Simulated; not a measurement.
# SmO7C4H3NaN, r2SCAN: a self-consistent calculation at fixed positions

Program: an electronic-structure code (development build), plane waves with its own PAW datasets. The cell is a stack of two films. It was generated, and needn't be a real material.

## Input

Lengths are in Å, energies in eV and positions fractional. Keys for the starting density, mixing and convergence are left out.

```yaml
crystal:
  lattice:
    - [3.732182, -0.089299, 0.020017]
    - [-1.405462, -5.692772, 0.133693]
    - [0.048747, -0.233945, 9.127691]
  atoms:
    - { symbol: Sm, position: [0.605123, 0.744723, 0.437244], spin: 5.0 }
    - { symbol: O, position: [0.518252, 0.54764, 0.179116] }
    - { symbol: O, position: [0.018527, 0.044714, 0.044849] }
    - { symbol: O, position: [0.720221, 0.139827, 0.436565] }
    - { symbol: O, position: [0.13882, 0.872655, 0.602004] }
    - { symbol: O, position: [0.138385, 0.875332, 0.272079] }
    - { symbol: O, position: [0.014261, 0.486651, 0.44051] }
    - { symbol: C, position: [0.71795, 0.474425, 0.086374] }
    - { symbol: C, position: [0.211109, 0.970182, 0.135718] }
    - { symbol: C, position: [0.988673, 0.282491, 0.436639] }
    - { symbol: H, position: [0.983249, 0.504989, 0.125415] }
    - { symbol: H, position: [0.48441, 0.000944, 0.100123] }
    - { symbol: H, position: [0.218564, 0.233731, 0.439457] }
    - { symbol: Na, position: [0.449425, 0.615805, 0.92628] }
    - { symbol: O, position: [0.053495, 0.825484, 0.807803] }
    - { symbol: C, position: [0.164683, 0.046035, 0.790117] }
    - { symbol: "N", position: [0.290771, 0.275153, 0.763626] }
kpoints:
  mp_grid: { grid: [5, 3, 2], shift: [0.5, 0.0, 0.0] }
magnetization:
  spin_polarized: true
scf:
  occupations: { method: fermi_dirac, width: 0.0221 }
hamiltonian:
  pseudopotentials: { kind: paw }
  xc: r2scan
basis:
  ecutwfc: 500
```

## Result

- Free energy: -15159.0350 eV per cell, -891.7079 eV per atom (its zero depends on the PAW datasets)
- Energy extrapolated to zero smearing: -15159.0307 eV per cell
- Valence electrons: 91
- k-points at the start of the run: 16
- Spin: collinear
- Total spin moment of the cell: about 3.0 μB

Electrons near each atom are the smooth valence density's integral over a sphere (radii in Å: Sm 1.40, O 0.95, C 1.06, H 0.66, Na 1.40, N 1.02). The spheres may overlap, only waves up to 11 Å⁻¹ are summed, and the values aren't ionic charges. The spin moments are the program's own, from other spheres that don't overlap.

| Atom | Electrons | Spin moment, μB |
|---|---|---|
| Sm 1 | 13.59 | 5.01 |
| O 2 | 5.87 | -0.14 |
| O 3 | 5.98 | -0.02 |
| O 4 | 6.20 | -0.01 |
| O 5 | 5.44 | -0.86 |
| O 6 | 5.91 | -0.02 |
| O 7 | 6.20 | -0.01 |
| C 8 | 4.59 | -0.07 |
| C 9 | 5.47 | 0.00 |
| C 10 | 6.58 | 0.00 |
| H 11 | 0.94 | -0.04 |
| H 12 | 0.96 | 0.00 |
| H 13 | 1.09 | 0.00 |
| Na 14 | 8.50 | -0.01 |
| O 15 | 5.89 | -0.16 |
| C 16 | 4.77 | 0.02 |
| N 17 | 4.91 | -0.15 |

Long-wave Fourier components of the smooth valence density, as its integral over the cell times exp(-iG·r), in electrons:

| h k l | d, Å | Re | Im |
|---|---|---|---|
| 0 0 1 | 9.119 | -7.90 | -9.12 |
| 0 1 0 | 5.719 | 3.87 | 16.8 |
| 0 1 1 | 4.958 | 0.25 | 1.58 |
| 0 1 -1 | 4.740 | -4.87 | -5.82 |
| 0 0 2 | 4.559 | 11.3 | 12.5 |
| 0 1 2 | 3.655 | -9.68 | -3.73 |
| 1 0 0 | 3.644 | 3.25 | -7.08 |
| 0 1 -2 | 3.481 | -0.39 | 5.84 |
| 1 -1 0 | 3.429 | 14.2 | -0.60 |
| 1 0 1 | 3.410 | 6.42 | -5.03 |
| 1 0 -1 | 3.359 | -13.6 | -11.7 |
| 1 -1 -1 | 3.220 | 8.12 | -10.1 |
| 1 -1 1 | 3.200 | 16.7 | -2.75 |
| 0 0 3 | 3.040 | -13.4 | -17.8 |

This state isn't known to be the ground state. An open f shell has many self-consistent states, and a run often ends in a higher one.
